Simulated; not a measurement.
# Mg7Tl7, a composed functional: a self-consistent calculation at fixed positions

Program: an electronic-structure code (development build), plane waves with its own PAW datasets. The cell is a slab in vacuum. It was generated, and needn't be a real material.

## Input

Lengths are in Å, energies in eV and positions fractional. Keys for the starting density, mixing and convergence are left out.

```yaml
crystal:
  lattice:
    - [3.694331, 0.0, 0.0]
    - [-0.015797, -3.714514, 0.0]
    - [0.0, 0.0, 41.37557618]
  atoms:
    - { symbol: Mg, position: [0.021876, 0.995707, 0.24789473] }
    - { symbol: Mg, position: [0.980659, 0.978466, 0.3378186] }
    - { symbol: Mg, position: [0.95858, 0.967719, 0.42995916] }
    - { symbol: Mg, position: [0.967169, 0.002878, 0.51751814] }
    - { symbol: Mg, position: [0.986411, 0.983566, 0.6083552] }
    - { symbol: Mg, position: [0.008122, 0.003125, 0.70169138] }
    - { symbol: Mg, position: [0.000465, 0.021215, 0.7945648] }
    - { symbol: Tl, position: [0.494786, 0.484146, 0.20543521] }
    - { symbol: Tl, position: [0.532618, 0.489486, 0.29474315] }
    - { symbol: Tl, position: [0.513073, 0.491669, 0.38865821] }
    - { symbol: Tl, position: [0.530467, 0.517017, 0.47330717] }
    - { symbol: Tl, position: [0.496784, 0.533911, 0.56689203] }
    - { symbol: Tl, position: [0.492322, 0.530938, 0.65646595] }
    - { symbol: Tl, position: [0.426391, 0.471646, 0.74713338] }
kpoints:
  mp_grid: { grid: [5, 5, 1], shift: [0.5, 0.5, 0.0] }
magnetization:
  spin_polarized: false
scf:
  occupations: { method: methfessel_paxton, width: 0.0282 }
  lower_state_search: "off"
hamiltonian:
  pseudopotentials: { kind: paw }
  xc: { exchange: { pbe: 0.83, b88: 0.17 }, correlation: pbesol }
efield:
  axis: 3
  dipole_correction: true
basis:
  ecutwfc: 420
```

## Result

- Free energy: -93755.5764 eV per cell, -6696.8269 eV per atom (its zero depends on the PAW datasets)
- Energy extrapolated to zero smearing: -93755.5762 eV per cell
- Valence electrons: 161
- k-points at the start of the run: 13
- Spin: not polarised

Electrons near each atom are the smooth valence density's integral over a sphere (radii in Å: Mg 1.40, Tl 1.40). The spheres may overlap, only waves up to 11 Å⁻¹ are summed, and the values aren't ionic charges.

| Atom | Electrons |
|---|---|
| Mg 1 | 8.80 |
| Mg 2 | 8.75 |
| Mg 3 | 8.83 |
| Mg 4 | 8.75 |
| Mg 5 | 8.78 |
| Mg 6 | 8.78 |
| Mg 7 | 8.71 |
| Tl 8 | 11.25 |
| Tl 9 | 11.33 |
| Tl 10 | 11.33 |
| Tl 11 | 11.36 |
| Tl 12 | 11.33 |
| Tl 13 | 11.32 |
| Tl 14 | 11.32 |

Long-wave Fourier components of the smooth valence density, as its integral over the cell times exp(-iG·r), in electrons:

| h k l | d, Å | Re | Im |
|---|---|---|---|
| 0 0 1 | 41.376 | -73.9 | -2.62 |
| 0 0 2 | 20.688 | -29.4 | -1.00 |
| 0 0 3 | 13.792 | 7.10 | 0.47 |
| 0 0 4 | 10.344 | 20.4 | 3.72 |
| 0 0 5 | 8.275 | 9.26 | -1.87 |
| 0 0 6 | 6.896 | -10.0 | 0.29 |
| 0 0 7 | 5.911 | -8.49 | -3.23 |
| 0 0 8 | 5.172 | -5.05 | 1.51 |
| 0 0 9 | 4.597 | 7.67 | 2.17 |
| 0 0 10 | 4.138 | 11.3 | 1.48 |
| 0 0 11 | 3.761 | -6.53 | -6.36 |
| 0 1 0 | 3.715 | -5.00 | 3.30 |
| 0 1 1 | 3.700 | 2.80 | 1.43 |
| 0 1 -1 | 3.700 | 2.14 | -13.0 |

This state isn't known to be the ground state.
